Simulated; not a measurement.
# F6FeNb, PBE: a self-consistent calculation at fixed positions

Program: an electronic-structure code (development build), plane waves with its own PAW datasets. The cell is disordered. It was generated, and needn't be a real material.

## Input

Lengths are in Å, energies in eV and positions fractional. Keys for the starting density, mixing and convergence are left out.

```yaml
crystal:
  lattice:
    - [5.934272, -0.414705, 0.371628]
    - [1.56367, 4.047869, -0.906778]
    - [-1.194803, -0.121762, 5.044393]
  atoms:
    - { symbol: F, position: [0.31453, 0.517025, 0.23005] }
    - { symbol: F, position: [0.046484, 0.294505, 0.126119] }
    - { symbol: F, position: [0.497051, 0.309855, 0.851931] }
    - { symbol: F, position: [0.278624, 0.748952, 0.944291] }
    - { symbol: F, position: [0.393416, 0.065051, 0.271516] }
    - { symbol: F, position: [0.609817, 0.674689, 0.37491] }
    - { symbol: Fe, position: [0.71723, 0.763231, 0.941021] }
    - { symbol: Nb, position: [0.002159, 0.043089, 0.552018] }
kpoints:
  mp_grid: { grid: [3, 5, 4], shift: [0.5, 0.5, 0.5] }
magnetization:
  spin_polarized: false
scf:
  occupations: { method: fermi_dirac }
  lower_state_search: "off"
hamiltonian:
  pseudopotentials: { kind: paw }
  xc: pbe
basis:
  ecutwfc: 420
```

## Result

- Free energy: -13862.6845 eV per cell, -1732.8356 eV per atom (its zero depends on the PAW datasets)
- Energy extrapolated to zero smearing: -13862.3872 eV per cell
- Valence electrons: 71
- k-points at the start of the run: 30
- Spin: not polarised

Electrons near each atom are the smooth valence density's integral over a sphere (radii in Å: F 0.96, Fe 1.40, Nb 1.40). The spheres may overlap, only waves up to 11 Å⁻¹ are summed, and the values aren't ionic charges.

| Atom | Electrons |
|---|---|
| F 1 | 6.44 |
| F 2 | 6.52 |
| F 3 | 6.51 |
| F 4 | 6.50 |
| F 5 | 6.47 |
| F 6 | 6.49 |
| Fe 7 | 14.57 |
| Nb 8 | 10.46 |

Long-wave Fourier components of the smooth valence density, as its integral over the cell times exp(-iG·r), in electrons:

| h k l | d, Å | Re | Im |
|---|---|---|---|
| 1 0 0 | 5.707 | -7.00 | -0.60 |
| 0 0 1 | 4.923 | 13.5 | -6.39 |
| 0 1 0 | 4.104 | 1.98 | 8.74 |
| 1 0 -1 | 3.909 | 2.98 | -0.76 |
| 1 1 0 | 3.788 | -4.11 | -6.33 |
| 0 1 -1 | 3.678 | -4.76 | 3.80 |
| 1 1 -1 | 3.587 | -5.03 | -3.16 |
| 1 0 1 | 3.569 | -16.2 | 4.25 |
| 1 -1 0 | 3.009 | 18.0 | 8.65 |
| 2 0 0 | 2.853 | -0.37 | -1.65 |
| 0 1 1 | 2.802 | -9.59 | 10.8 |
| 1 -1 1 | 2.757 | 5.07 | 5.78 |
| 2 1 0 | 2.659 | 11.8 | -21.5 |
| 2 1 -1 | 2.645 | -19.8 | -15.4 |

This state isn't known to be the ground state.
